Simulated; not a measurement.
# Sr8O8, r2SCAN +U: a self-consistent calculation at fixed positions

Program: an electronic-structure code (development build), plane waves with its own PAW datasets. The cell is a crystal's, with a point defect. It was generated, and needn't be a real material.

## Input

Lengths are in Å, energies in eV and positions fractional. Keys for the starting density, mixing and convergence are left out.

```yaml
crystal:
  lattice:
    - [0.0, 5.20242089, 5.20242089]
    - [5.20242089, 0.0, 5.20242089]
    - [5.20242089, 5.20242089, 0.0]
  atoms:
    - { symbol: Sr, position: [0.0, 0.0, 0.0] }
    - { symbol: Sr, position: [0.010797346, 0.010797346, 0.489202654] }
    - { symbol: Sr, position: [0.010797346, 0.489202654, 0.010797346] }
    - { symbol: Sr, position: [0.010797346, 0.489202654, 0.489202654] }
    - { symbol: Sr, position: [0.489202654, 0.010797346, 0.010797346] }
    - { symbol: Sr, position: [0.489202654, 0.010797346, 0.489202654] }
    - { symbol: Sr, position: [0.489202654, 0.489202654, 0.010797346] }
    - { symbol: Sr, position: [0.5, 0.5, 0.5] }
    - { symbol: O, position: [0.25, 0.25, 0.25] }
    - { symbol: O, position: [0.25, 0.25, 0.75] }
    - { symbol: O, position: [0.25, 0.75, 0.25] }
    - { symbol: O, position: [0.25, 0.75, 0.75] }
    - { symbol: O, position: [0.75, 0.25, 0.25] }
    - { symbol: O, position: [0.75, 0.25, 0.75] }
    - { symbol: O, position: [0.75, 0.75, 0.25] }
    - { symbol: O, position: [0.75, 0.75, 0.75], spin: 1.0 }
kpoints:
  mp_grid: { grid: [3, 3, 3], shift: [0.0, 0.0, 0.0] }
magnetization:
  spin_polarized: true
scf:
  occupations: { method: fermi_dirac, width: 0.0418 }
hamiltonian:
  pseudopotentials: { kind: paw }
  xc: r2scan
  hubbard:
    projectors: all-electron-ortho-atomic
    sites: [{ species: O, l: p, u_eff: 6.76 }]
basis:
  ecutwfc: 500
total_charge: 1
```

## Result

- Free energy: -33011.9014 eV per cell, -2063.2438 eV per atom (its zero depends on the PAW datasets)
- Energy extrapolated to zero smearing: -33011.9014 eV per cell
- Valence electrons: 127
- k-points at the start of the run: 14 (the crystal's symmetry wasn't imposed)
- Spin: collinear
- Total spin moment of the cell: about 1.0 μB

Electrons near each atom are the smooth valence density's integral over a sphere (radii in Å: Sr 1.40, O 0.95). The spheres may overlap, only waves up to 11 Å⁻¹ are summed, and the values aren't ionic charges. The spin moments are the program's own, from other spheres that don't overlap.

| Atom | Electrons | Spin moment, μB |
|---|---|---|
| Sr 1 | 8.05 | 0.00 |
| Sr 2 | 8.05 | 0.00 |
| Sr 3 | 8.05 | 0.00 |
| Sr 4 | 8.05 | 0.00 |
| Sr 5 | 8.05 | 0.00 |
| Sr 6 | 8.05 | 0.00 |
| Sr 7 | 8.05 | 0.00 |
| Sr 8 | 8.05 | 0.00 |
| O 9 | 5.80 | 0.01 |
| O 10 | 5.73 | 0.00 |
| O 11 | 5.73 | 0.00 |
| O 12 | 5.73 | 0.00 |
| O 13 | 5.73 | 0.00 |
| O 14 | 5.73 | 0.00 |
| O 15 | 5.73 | 0.00 |
| O 16 | 5.46 | 0.92 |

Long-wave Fourier components of the smooth valence density, as its integral over the cell times exp(-iG·r), in electrons:

| h k l | d, Å | Re | Im |
|---|---|---|---|
| 0 0 1 | 6.007 | 0.00 | -3.46 |
| 0 1 0 | 6.007 | 0.00 | -3.39 |
| 1 0 0 | 6.007 | 0.00 | -3.46 |
| 1 1 1 | 6.007 | 0.00 | 3.46 |
| 0 1 1 | 5.202 | 0.36 | 0.00 |
| 1 0 1 | 5.202 | 0.36 | 0.00 |
| 1 1 0 | 5.202 | 0.36 | 0.00 |
| 0 1 -1 | 3.679 | -0.04 | 0.00 |
| 1 0 -1 | 3.679 | -0.20 | 0.00 |
| 1 1 2 | 3.679 | -0.20 | 0.00 |
| 1 2 1 | 3.679 | -0.04 | 0.00 |
| 1 -1 0 | 3.679 | -0.04 | 0.00 |
| 2 1 1 | 3.679 | -0.20 | 0.00 |
| 0 1 2 | 3.137 | 0.00 | -0.27 |

This state isn't known to be the ground state.
